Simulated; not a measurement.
# CH4, r2SCAN: a self-consistent calculation at fixed positions

Program: an electronic-structure code (development build), plane waves with its own PAW datasets. The system is an isolated atom, molecule or cluster in a periodic box.

## Input

Lengths are in Å, energies in eV and positions fractional. Keys for the starting density, mixing and convergence are left out.

```yaml
crystal:
  lattice:
    - [13.386221, 0.0, 0.0]
    - [0.0, 13.37324, 0.0]
    - [0.0, 0.0, 13.21177]
  atoms:
    - { symbol: C, position: [0.494020732, 0.510512511, 0.519500132] }
    - { symbol: H, position: [0.561237041, 0.528272519, 0.532865809] }
    - { symbol: H, position: [0.474229652, 0.515147289, 0.444556465] }
    - { symbol: H, position: [0.471197955, 0.439188828, 0.550169783] }
    - { symbol: H, position: [0.438762959, 0.560811172, 0.555443535] }
kpoints:
  mp_grid: { grid: [1, 1, 1], shift: [0.0, 0.0, 0.0] }
magnetization:
  spin_polarized: false
scf:
  occupations: { method: gaussian, width: 0.0349 }
  lower_state_search: "off"
hamiltonian:
  pseudopotentials: { kind: paw }
  xc: r2scan
total_charge: 1
basis:
  ecutwfc: 500
```

## Result

- Free energy: -303.2781 eV per cell, -60.6556 eV per atom (its zero depends on the PAW datasets)
- Energy extrapolated to zero smearing: -303.2682 eV per cell
- Valence electrons: 7
- k-points at the start of the run: 1
- Spin: not polarised

Electrons near each atom are the smooth valence density's integral over a sphere (radii in Å: C 1.06, H 0.66). The spheres may overlap, only waves up to 11 Å⁻¹ are summed, and the values aren't ionic charges.

| Atom | Electrons |
|---|---|
| C 1 | 4.60 |
| H 2 | 1.06 |
| H 3 | 0.90 |
| H 4 | 0.79 |
| H 5 | 0.67 |

Long-wave Fourier components of the smooth valence density, as its integral over the cell times exp(-iG·r), in electrons:

| h k l | d, Å | Re | Im |
|---|---|---|---|
| 1 0 0 | 13.386 | -6.72 | -0.35 |
| 0 1 0 | 13.373 | -6.74 | 0.45 |
| 0 0 1 | 13.212 | -6.68 | 0.83 |
| 1 1 0 | 9.461 | 6.48 | -0.09 |
| 1 -1 0 | 9.461 | 6.47 | 0.74 |
| 1 0 1 | 9.403 | 6.45 | -0.46 |
| 1 0 -1 | 9.403 | 6.38 | 1.11 |
| 0 1 1 | 9.399 | 6.42 | -1.22 |
| 0 1 -1 | 9.399 | 6.45 | 0.35 |
| 1 1 1 | 7.692 | -6.21 | 0.85 |
| 1 1 -1 | 7.692 | -6.17 | -0.64 |
| 1 -1 1 | 7.692 | -6.22 | 0.04 |
| 1 -1 -1 | 7.692 | -6.13 | -1.45 |
| 2 0 0 | 6.693 | 5.94 | 0.66 |

This state isn't known to be the ground state.
